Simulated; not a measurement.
# Co2Cu4Pt6, r2SCAN: a self-consistent calculation at fixed positions

Program: an electronic-structure code (development build), plane waves with its own PAW datasets. The cell is a known structure type with other elements put in, then strained and with its atoms displaced. It was generated, and needn't be a real material.

## Input

Lengths are in Å, energies in eV and positions fractional. Keys for the starting density, mixing and convergence are left out.

```yaml
crystal:
  lattice:
    - [10.576305, -0.031457, 0.029783]
    - [-0.013307, 4.35169, 0.041417]
    - [0.010124, 0.033279, 3.484457]
  atoms:
    - { symbol: Co, position: [0.251928, 0.234514, 0.349834] }
    - { symbol: Co, position: [0.749777, 0.7569, 0.640689] }
    - { symbol: Cu, position: [0.080093, 0.737054, 0.833352] }
    - { symbol: Cu, position: [0.415086, 0.760454, 0.789025] }
    - { symbol: Cu, position: [0.589911, 0.255583, 0.204947] }
    - { symbol: Cu, position: [0.916713, 0.238272, 0.19004] }
    - { symbol: Pt, position: [0.24337, 0.745935, 0.435377] }
    - { symbol: Pt, position: [0.756102, 0.249522, 0.569933] }
    - { symbol: Pt, position: [0.092833, 0.249141, 0.877019] }
    - { symbol: Pt, position: [0.416156, 0.24215, 0.869181] }
    - { symbol: Pt, position: [0.595719, 0.749523, 0.126675] }
    - { symbol: Pt, position: [0.907168, 0.739599, 0.115052] }
kpoints:
  mp_grid: { grid: [2, 4, 5], shift: [0.5, 0.5, 0.5] }
magnetization:
  spin_polarized: false
scf:
  occupations: { method: fermi_dirac, width: 0.0137 }
  lower_state_search: "off"
hamiltonian:
  pseudopotentials: { kind: paw }
  xc: r2scan
basis:
  ecutwfc: 500
```

## Result

- Free energy: -111993.0946 eV per cell, -9332.7579 eV per atom (its zero depends on the PAW datasets)
- Energy extrapolated to zero smearing: -111993.0904 eV per cell
- Valence electrons: 218
- k-points at the start of the run: 20
- Spin: not polarised

Electrons near each atom are the smooth valence density's integral over a sphere (radii in Å: Co 1.39, Cu 1.40, Pt 1.40). The spheres may overlap, only waves up to 11 Å⁻¹ are summed, and the values aren't ionic charges.

| Atom | Electrons |
|---|---|
| Co 1 | 17.62 |
| Co 2 | 17.78 |
| Cu 3 | 20.28 |
| Cu 4 | 19.89 |
| Cu 5 | 20.04 |
| Cu 6 | 20.15 |
| Pt 7 | 17.53 |
| Pt 8 | 17.62 |
| Pt 9 | 17.60 |
| Pt 10 | 17.53 |
| Pt 11 | 17.51 |
| Pt 12 | 17.69 |

Long-wave Fourier components of the smooth valence density, as its integral over the cell times exp(-iG·r), in electrons:

| h k l | d, Å | Re | Im |
|---|---|---|---|
| 1 0 0 | 10.576 | 1.49 | 1.91 |
| 2 0 0 | 5.288 | -2.26 | -0.87 |
| 0 1 0 | 4.351 | 1.93 | -0.01 |
| 1 -1 0 | 4.032 | -3.88 | -1.48 |
| 1 1 0 | 4.015 | 0.29 | -0.28 |
| 3 0 0 | 3.525 | -0.48 | -0.47 |
| 0 0 1 | 3.484 | 17.7 | -0.28 |
| 2 -1 0 | 3.370 | -2.20 | 3.53 |
| 2 1 0 | 3.350 | -0.71 | 2.91 |
| 1 0 1 | 3.315 | 20.8 | -1.23 |
| 1 0 -1 | 3.303 | -11.5 | 1.04 |
| 2 0 1 | 2.917 | 53.1 | -0.28 |
| 2 0 -1 | 2.902 | 60.0 | -4.64 |
| 3 -1 0 | 2.747 | -20.4 | -1.37 |

This state isn't known to be the ground state.
